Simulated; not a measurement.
# GeH6, B3LYP: a self-consistent calculation at fixed positions

Program: an electronic-structure code (development build), plane waves with its own PAW datasets. The system is an isolated atom, molecule or cluster in a periodic box.

## Input

Lengths are in Å, energies in eV and positions fractional. Keys for the starting density, mixing and convergence are left out.

```yaml
crystal:
  lattice:
    - [12.819985, 0.0, 0.0]
    - [0.0, 12.819985, 0.0]
    - [0.0, 0.0, 12.819985]
  atoms:
    - { symbol: Ge, position: [0.5, 0.5, 0.5] }
    - { symbol: H, position: [0.615885125, 0.5, 0.5] }
    - { symbol: H, position: [0.5, 0.615885125, 0.5] }
    - { symbol: H, position: [0.384114875, 0.5, 0.5] }
    - { symbol: H, position: [0.5, 0.384114875, 0.5] }
    - { symbol: H, position: [0.5, 0.5, 0.615885125] }
    - { symbol: H, position: [0.5, 0.5, 0.384114875] }
kpoints:
  mp_grid: { grid: [1, 1, 1], shift: [0, 0, 0] }
magnetization:
  spin_polarized: false
scf:
  occupations: { method: gaussian, width: 0.0153 }
hamiltonian:
  pseudopotentials: { kind: paw }
  xc: b3lyp
basis:
  ecutwfc: 420
```

## Result

- Free energy: -4393.0417 eV per cell, -627.5774 eV per atom (its zero depends on the PAW datasets)
- Valence electrons: 20
- Spin: not polarised

Electrons near each atom are the smooth valence density's integral over a sphere (radii in Å: Ge 1.40, H 0.66). The spheres may overlap, only waves up to 11 Å⁻¹ are summed, and the values aren't ionic charges.

| Atom | Electrons |
|---|---|
| Ge 1 | 14.37 |
| H 2 | 0.69 |
| H 3 | 0.69 |
| H 4 | 0.69 |
| H 5 | 0.69 |
| H 6 | 0.69 |
| H 7 | 0.69 |

Long-wave Fourier components of the smooth valence density, as its integral over the cell times exp(-iG·r), in electrons:

| h k l | d, Å | Re | Im |
|---|---|---|---|
| 0 0 1 | 12.820 | -19.0 | 0.00 |
| 0 1 0 | 12.820 | -19.0 | 0.00 |
| 1 0 0 | 12.820 | -19.0 | 0.00 |
| 0 1 1 | 9.065 | 18.0 | 0.00 |
| 0 1 -1 | 9.065 | 18.0 | 0.00 |
| 1 0 1 | 9.065 | 18.0 | 0.00 |
| 1 0 -1 | 9.065 | 18.0 | 0.00 |
| 1 1 0 | 9.065 | 18.0 | 0.00 |
| 1 -1 0 | 9.065 | 18.0 | 0.00 |
| 1 1 1 | 7.402 | -17.1 | 0.00 |
| 1 1 -1 | 7.402 | -17.1 | 0.00 |
| 1 -1 1 | 7.402 | -17.1 | 0.00 |
| 1 -1 -1 | 7.402 | -17.1 | 0.00 |
| 0 0 2 | 6.410 | 16.5 | 0.00 |

This state isn't known to be the ground state.
